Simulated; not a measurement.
# Ni8Ce2Cd2, a composed functional: a self-consistent calculation at fixed positions

Program: an electronic-structure code (development build), plane waves with its own PAW datasets. The cell is strained, with displaced atoms. It was generated, and needn't be a real material.

## Input

Lengths are in Å, energies in eV and positions fractional. Keys for the starting density, mixing and convergence are left out.

```yaml
crystal:
  lattice:
    - [-3.542114, 0.012721, 3.559662]
    - [3.540466, -0.001959, 3.558013]
    - [-0.014681, 7.053458, 0.010762]
  atoms:
    - { symbol: Ni, position: [0.021912, 0.284679, 0.628824] }
    - { symbol: Ni, position: [0.491786, 0.747201, 0.130302] }
    - { symbol: Ni, position: [0.257032, 0.480997, 0.87419] }
    - { symbol: Ni, position: [0.722661, 0.999337, 0.366333] }
    - { symbol: Ni, position: [0.265066, 0.995292, 0.365187] }
    - { symbol: Ni, position: [0.77037, 0.518927, 0.861275] }
    - { symbol: Ni, position: [0.995909, 0.750692, 0.626901] }
    - { symbol: Ni, position: [0.508411, 0.252959, 0.126149] }
    - { symbol: Ce, position: [0.028919, 0.497977, 0.253321] }
    - { symbol: Ce, position: [0.505198, 0.028071, 0.744209] }
    - { symbol: Cd, position: [0.984767, 0.97537, 0.996176] }
    - { symbol: Cd, position: [0.505144, 0.517255, 0.478416] }
kpoints:
  mp_grid: { grid: [4, 4, 3], shift: [0.0, 0.0, 0.0] }
magnetization:
  spin_polarized: false
scf:
  occupations: { method: tetrahedron }
  lower_state_search: standard
hamiltonian:
  pseudopotentials: { kind: paw }
  xc: { exchange: r2scan, correlation: pbe }
basis:
  ecutwfc: 500
```

## Result

- Free energy: -76473.6305 eV per cell, -6372.8025 eV per atom (its zero depends on the PAW datasets)
- Valence electrons: 208
- k-points at the start of the run: 26
- Spin: not polarised

Electrons near each atom are the smooth valence density's integral over a sphere (radii in Å: Ni 1.38, Ce 1.40, Cd 1.40). The spheres may overlap, only waves up to 11 Å⁻¹ are summed, and the values aren't ionic charges.

| Atom | Electrons |
|---|---|
| Ni 1 | 17.83 |
| Ni 2 | 17.86 |
| Ni 3 | 17.84 |
| Ni 4 | 17.81 |
| Ni 5 | 17.85 |
| Ni 6 | 17.82 |
| Ni 7 | 17.80 |
| Ni 8 | 17.83 |
| Ce 9 | 9.43 |
| Ce 10 | 9.39 |
| Cd 11 | 18.85 |
| Cd 12 | 18.90 |

Long-wave Fourier components of the smooth valence density, as its integral over the cell times exp(-iG·r), in electrons:

| h k l | d, Å | Re | Im |
|---|---|---|---|
| 0 0 1 | 7.053 | -0.17 | -2.41 |
| 1 0 0 | 5.022 | -3.25 | -1.12 |
| 0 1 0 | 5.019 | -4.03 | 3.84 |
| 1 0 1 | 4.101 | -8.54 | 38.4 |
| 0 1 -1 | 4.091 | -9.67 | 30.9 |
| 0 1 1 | 4.088 | -6.18 | -31.6 |
| 1 0 -1 | 4.081 | -6.22 | -35.8 |
| 1 1 0 | 3.559 | 6.12 | 4.95 |
| 1 -1 0 | 3.541 | 14.5 | 0.22 |
| 0 0 2 | 3.527 | 9.29 | 4.15 |
| 1 1 1 | 3.181 | 3.32 | -1.54 |
| 1 1 -1 | 3.173 | 5.40 | 13.6 |
| 1 -1 1 | 3.170 | 7.26 | 1.89 |
| 1 -1 -1 | 3.159 | 1.72 | -4.47 |

This state isn't known to be the ground state.
